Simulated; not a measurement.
# S8CuOsCr4, a composed functional: a self-consistent calculation at fixed positions

Program: an electronic-structure code (development build), plane waves with its own PAW datasets. The cell is a known structure type with other elements put in, then strained and with its atoms displaced. It was generated, and needn't be a real material.

## Input

Lengths are in Å, energies in eV and positions fractional. Keys for the starting density, mixing and convergence are left out.

```yaml
crystal:
  lattice:
    - [-0.015745, 5.152567, 5.038957]
    - [5.010382, -0.015112, 5.038325]
    - [4.917075, 5.058628, 0.078195]
  atoms:
    - { symbol: S, position: [0.599028, 0.629502, 0.617431] }
    - { symbol: S, position: [0.150916, 0.605015, 0.612748] }
    - { symbol: S, position: [0.621642, 0.618464, 0.142623] }
    - { symbol: S, position: [0.614421, 0.14585, 0.624528] }
    - { symbol: S, position: [0.124992, 0.135448, 0.130985] }
    - { symbol: S, position: [0.60369, 0.126482, 0.131685] }
    - { symbol: S, position: [0.121625, 0.129398, 0.607732] }
    - { symbol: S, position: [0.130384, 0.605797, 0.137108] }
    - { symbol: Cu, position: [0.755966, 0.735564, 0.759645] }
    - { symbol: Os, position: [0.996282, 0.988541, 0.004219] }
    - { symbol: Cr, position: [0.375811, 0.385855, 0.376741] }
    - { symbol: Cr, position: [0.864976, 0.380853, 0.369638] }
    - { symbol: Cr, position: [0.383109, 0.37201, 0.870171] }
    - { symbol: Cr, position: [0.375261, 0.869335, 0.387132] }
kpoints:
  mp_grid: { grid: [3, 3, 3], shift: [0.5, 0.0, 0.5] }
magnetization:
  spin_polarized: false
scf:
  occupations: { method: fermi_dirac }
  lower_state_search: "off"
hamiltonian:
  pseudopotentials: { kind: paw }
  xc: { exchange: r2scan, correlation: pbe }
basis:
  ecutwfc: 500
```

## Result

- Free energy: -38805.7086 eV per cell, -2771.8363 eV per atom (its zero depends on the PAW datasets)
- Energy extrapolated to zero smearing: -38805.4499 eV per cell
- Valence electrons: 139
- k-points at the start of the run: 14
- Spin: not polarised

Electrons near each atom are the smooth valence density's integral over a sphere (radii in Å: S 1.32, Cu 1.40, Os 1.40, Cr 1.40). The spheres may overlap, only waves up to 11 Å⁻¹ are summed, and the values aren't ionic charges.

| Atom | Electrons |
|---|---|
| S 1 | 5.46 |
| S 2 | 5.46 |
| S 3 | 5.49 |
| S 4 | 5.42 |
| S 5 | 5.46 |
| S 6 | 5.51 |
| S 7 | 5.52 |
| S 8 | 5.56 |
| Cu 9 | 18.68 |
| Os 10 | 14.97 |
| Cr 11 | 13.31 |
| Cr 12 | 13.26 |
| Cr 13 | 13.31 |
| Cr 14 | 13.31 |

Long-wave Fourier components of the smooth valence density, as its integral over the cell times exp(-iG·r), in electrons:

| h k l | d, Å | Re | Im |
|---|---|---|---|
| 0 1 0 | 5.846 | -8.25 | 0.43 |
| 1 0 0 | 5.845 | -6.22 | -0.43 |
| 1 1 1 | 5.823 | -6.92 | 1.72 |
| 0 0 1 | 5.703 | -5.28 | -1.12 |
| 1 0 1 | 5.112 | -1.72 | 1.71 |
| 1 1 0 | 4.999 | -2.26 | 0.26 |
| 0 1 1 | 4.970 | -2.59 | 0.11 |
| 1 -1 0 | 3.603 | 26.2 | -1.92 |
| 2 1 1 | 3.603 | 26.5 | -1.94 |
| 1 2 1 | 3.553 | 26.0 | 6.13 |
| 0 1 -1 | 3.546 | 25.9 | 0.69 |
| 1 1 2 | 3.525 | 25.9 | -0.53 |
| 1 0 -1 | 3.497 | 25.9 | 3.17 |
| 2 0 1 | 3.096 | 20.6 | -26.2 |

This state isn't known to be the ground state.
